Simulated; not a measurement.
# W2Lu2O8Ni, a composed functional: a self-consistent calculation at fixed positions

Program: an electronic-structure code (development build), plane waves with its own PAW datasets. The cell is a known structure type with other elements put in, at an estimated volume. It was generated, and needn't be a real material.

## Input

Lengths are in Å, energies in eV and positions fractional. Keys for the starting density, mixing and convergence are left out.

```yaml
crystal:
  lattice:
    - [5.221781, 0.0, 0.0]
    - [-2.561737, 5.382882, 0.0]
    - [0.160516, 2.326315, 5.760911]
  atoms:
    - { symbol: W, position: [0.2643, 0.5337, 0.6649] }
    - { symbol: W, position: [0.7357, 0.4663, 0.3351] }
    - { symbol: Lu, position: [0.027, 0.072, 0.254] }
    - { symbol: Lu, position: [0.973, 0.928, 0.746] }
    - { symbol: O, position: [0.9678, 0.2421, 0.9231] }
    - { symbol: O, position: [0.0322, 0.7579, 0.0769] }
    - { symbol: O, position: [0.5136, 0.7499, 0.81] }
    - { symbol: O, position: [0.4864, 0.2501, 0.19] }
    - { symbol: O, position: [0.5482, 0.7218, 0.3299] }
    - { symbol: O, position: [0.4518, 0.2782, 0.6701] }
    - { symbol: O, position: [0.0437, 0.7276, 0.543] }
    - { symbol: O, position: [0.9563, 0.2724, 0.457] }
    - { symbol: Ni, position: [0.5, 0.0, 0.0] }
kpoints:
  mp_grid: { grid: [4, 4, 3], shift: [0.5, 0.5, 0.5] }
magnetization:
  spin_polarized: false
scf:
  occupations: { method: fermi_dirac }
  lower_state_search: "off"
hamiltonian:
  pseudopotentials: { kind: paw }
  xc: { exchange: r2scan, correlation: pbesol }
basis:
  ecutwfc: 500
```

## Result

- Free energy: -60747.8881 eV per cell, -4672.9145 eV per atom (its zero depends on the PAW datasets)
- Energy extrapolated to zero smearing: -60747.7497 eV per cell
- Valence electrons: 144
- k-points at the start of the run: 24
- Spin: not polarised

Electrons near each atom are the smooth valence density's integral over a sphere (radii in Å: W 1.40, Lu 1.40, O 0.95, Ni 1.38). The spheres may overlap, only waves up to 11 Å⁻¹ are summed, and the values aren't ionic charges.

| Atom | Electrons |
|---|---|
| W 1 | 12.85 |
| W 2 | 12.85 |
| Lu 3 | 23.26 |
| Lu 4 | 23.26 |
| O 5 | 5.83 |
| O 6 | 5.83 |
| O 7 | 5.79 |
| O 8 | 5.79 |
| O 9 | 5.71 |
| O 10 | 5.71 |
| O 11 | 5.85 |
| O 12 | 5.85 |
| Ni 13 | 17.34 |

Long-wave Fourier components of the smooth valence density, as its integral over the cell times exp(-iG·r), in electrons:

| h k l | d, Å | Re | Im |
|---|---|---|---|
| 0 0 1 | 5.761 | 1.75 | 0.00 |
| 0 1 0 | 4.991 | 30.5 | 0.00 |
| 0 1 1 | 4.755 | 7.55 | 0.00 |
| 1 -1 0 | 4.627 | 21.5 | 0.00 |
| 1 0 0 | 4.625 | 23.1 | 0.00 |
| 1 0 1 | 4.008 | -4.09 | 0.00 |
| 1 -1 -1 | 3.909 | -5.87 | 0.00 |
| 1 -1 1 | 3.366 | -20.7 | 0.00 |
| 1 0 -1 | 3.306 | -23.1 | 0.00 |
| 0 1 -1 | 3.222 | 40.5 | 0.00 |
| 0 1 2 | 3.035 | -8.62 | 0.00 |
| 1 1 1 | 2.929 | -44.4 | 0.00 |
| 1 -2 -1 | 2.891 | -45.9 | 0.00 |
| 0 0 2 | 2.881 | -25.5 | 0.00 |

This state isn't known to be the ground state.
